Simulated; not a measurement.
# Cs3CoF6, PBE +U: a self-consistent calculation at fixed positions

Program: an electronic-structure code (development build), plane waves with its own PAW datasets. The cell is a known structure type with other elements put in, then strained and with its atoms displaced. It was generated, and needn't be a real material.

## Input

Lengths are in Å, energies in eV and positions fractional. Keys for the starting density, mixing and convergence are left out.

```yaml
crystal:
  lattice:
    - [-0.020877, 4.598962, 4.771392]
    - [4.581925, -0.095163, 4.845678]
    - [4.61925, 4.710573, -0.132487]
  atoms:
    - { symbol: Cs, position: [0.766782, 0.735537, 0.771078] }
    - { symbol: Cs, position: [0.256336, 0.243152, 0.245564] }
    - { symbol: Cs, position: [0.031743, 0.983322, 0.985107] }
    - { symbol: Co, position: [0.486543, 0.509134, 0.508263] }
    - { symbol: F, position: [0.306034, 0.677833, 0.722947] }
    - { symbol: F, position: [0.706724, 0.31852, 0.694483] }
    - { symbol: F, position: [0.705499, 0.324091, 0.283436] }
    - { symbol: F, position: [0.321925, 0.691695, 0.300305] }
    - { symbol: F, position: [0.689204, 0.664509, 0.308069] }
    - { symbol: F, position: [0.299745, 0.293783, 0.714633] }
kpoints:
  mp_grid: { grid: [4, 3, 3], shift: [0.0, 0.0, 0.0] }
magnetization:
  spin_polarized: true
scf:
  occupations: { method: methfessel_paxton, width: 0.049 }
hamiltonian:
  pseudopotentials: { kind: paw }
  xc: pbe
  hubbard:
    projectors: atomic
    sites: [{ species: Co, l: d, u_eff: 6.4 }]
    double_counting: amf
basis:
  ecutwfc: 420
```

## Result

- Free energy: -26998.5977 eV per cell, -2699.8598 eV per atom (its zero depends on the PAW datasets)
- Energy extrapolated to zero smearing: -26998.5977 eV per cell
- Valence electrons: 86
- k-points at the start of the run: 19
- Spin: collinear, with every site's spin moment under 0.01 μB

Electrons near each atom are the smooth valence density's integral over a sphere (radii in Å: Cs 1.40, Co 1.39, F 0.96). The spheres may overlap, only waves up to 11 Å⁻¹ are summed, and the values aren't ionic charges.

| Atom | Electrons |
|---|---|
| Cs 1 | 6.68 |
| Cs 2 | 6.67 |
| Cs 3 | 6.73 |
| Co 4 | 18.22 |
| F 5 | 6.76 |
| F 6 | 6.70 |
| F 7 | 6.71 |
| F 8 | 6.76 |
| F 9 | 6.76 |
| F 10 | 6.69 |

Eigenvalues of the Hubbard occupation matrices (spin up; spin down):

- Co 4 3d: 0.32 0.33 1.00 1.00 1.00; 0.31 0.33 1.00 1.00 1.00

Long-wave Fourier components of the smooth valence density, as its integral over the cell times exp(-iG·r), in electrons:

| h k l | d, Å | Re | Im |
|---|---|---|---|
| 0 0 1 | 5.561 | -18.5 | 1.58 |
| 0 1 0 | 5.503 | -25.4 | 0.91 |
| 1 0 0 | 5.395 | -21.8 | -2.03 |
| 1 1 1 | 5.364 | -23.9 | 0.52 |
| 1 1 0 | 4.871 | 25.4 | -3.78 |
| 1 0 1 | 4.699 | 24.9 | 0.77 |
| 0 1 1 | 4.611 | 24.2 | 0.18 |
| 0 1 -1 | 3.457 | 18.2 | -0.33 |
| 1 0 -1 | 3.369 | 15.7 | -1.54 |
| 1 2 1 | 3.328 | 19.5 | -3.33 |
| 2 1 1 | 3.311 | 17.9 | -1.26 |
| 1 1 2 | 3.296 | 15.4 | 0.49 |
| 1 -1 0 | 3.286 | 17.9 | -0.63 |
| 1 1 -1 | 2.959 | -4.80 | 1.28 |

This state isn't known to be the ground state.
